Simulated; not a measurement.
# B2Ir4, r2SCAN: a self-consistent calculation at fixed positions

Program: an electronic-structure code (development build), plane waves with its own PAW datasets. The cell is a known structure type with other elements put in, at an estimated volume. It was generated, and needn't be a real material.

## Input

Lengths are in Å, energies in eV and positions fractional. Keys for the starting density, mixing and convergence are left out.

```yaml
crystal:
  lattice:
    - [4.38138384, 0.0, 0.0]
    - [0.0, 4.38138384, 0.0]
    - [0.0, 0.0, 2.79044297]
  atoms:
    - { symbol: B, position: [0.0, 0.0, 0.0] }
    - { symbol: B, position: [0.5, 0.5, 0.5] }
    - { symbol: Ir, position: [0.3053, 0.3053, 0.0] }
    - { symbol: Ir, position: [0.1947, 0.8053, 0.5] }
    - { symbol: Ir, position: [0.6947, 0.6947, 0.0] }
    - { symbol: Ir, position: [0.8053, 0.1947, 0.5] }
kpoints:
  mp_grid: { grid: [4, 4, 6], shift: [0.0, 0.0, 0.0] }
magnetization:
  spin_polarized: false
scf:
  occupations: { method: fermi_dirac }
  lower_state_search: "off"
hamiltonian:
  pseudopotentials: { kind: paw }
  xc: r2scan
basis:
  ecutwfc: 500
```

## Result

- Free energy: -48095.1931 eV per cell, -8015.8655 eV per atom (its zero depends on the PAW datasets)
- Energy extrapolated to zero smearing: -48095.1293 eV per cell
- Valence electrons: 74
- k-points at the start of the run: 24
- Spin: not polarised

Electrons near each atom are the smooth valence density's integral over a sphere (radii in Å: B 1.15, Ir 1.40). The spheres may overlap, only waves up to 11 Å⁻¹ are summed, and the values aren't ionic charges.

| Atom | Electrons |
|---|---|
| B 1 | 5.96 |
| B 2 | 5.96 |
| Ir 3 | 17.64 |
| Ir 4 | 17.64 |
| Ir 5 | 17.64 |
| Ir 6 | 17.64 |

Long-wave Fourier components of the smooth valence density, as its integral over the cell times exp(-iG·r), in electrons:

| h k l | d, Å | Re | Im |
|---|---|---|---|
| 1 1 0 | 3.098 | 7.93 | 0.00 |
| 1 -1 0 | 3.098 | 7.93 | 0.00 |
| 0 1 1 | 2.354 | -8.21 | 0.00 |
| 0 1 -1 | 2.354 | -8.21 | 0.00 |
| 1 0 1 | 2.354 | -8.21 | 0.00 |
| 1 0 -1 | 2.354 | -8.21 | 0.00 |
| 0 2 0 | 2.191 | -18.9 | 0.00 |
| 2 0 0 | 2.191 | -18.9 | 0.00 |
| 1 1 1 | 2.073 | -21.7 | 0.00 |
| 1 1 -1 | 2.073 | -21.7 | 0.00 |
| 1 -1 1 | 2.073 | 21.7 | 0.00 |
| 1 -1 -1 | 2.073 | 21.7 | 0.00 |
| 1 2 0 | 1.959 | 13.4 | 0.00 |
| 1 -2 0 | 1.959 | -13.4 | 0.00 |

This state isn't known to be the ground state.
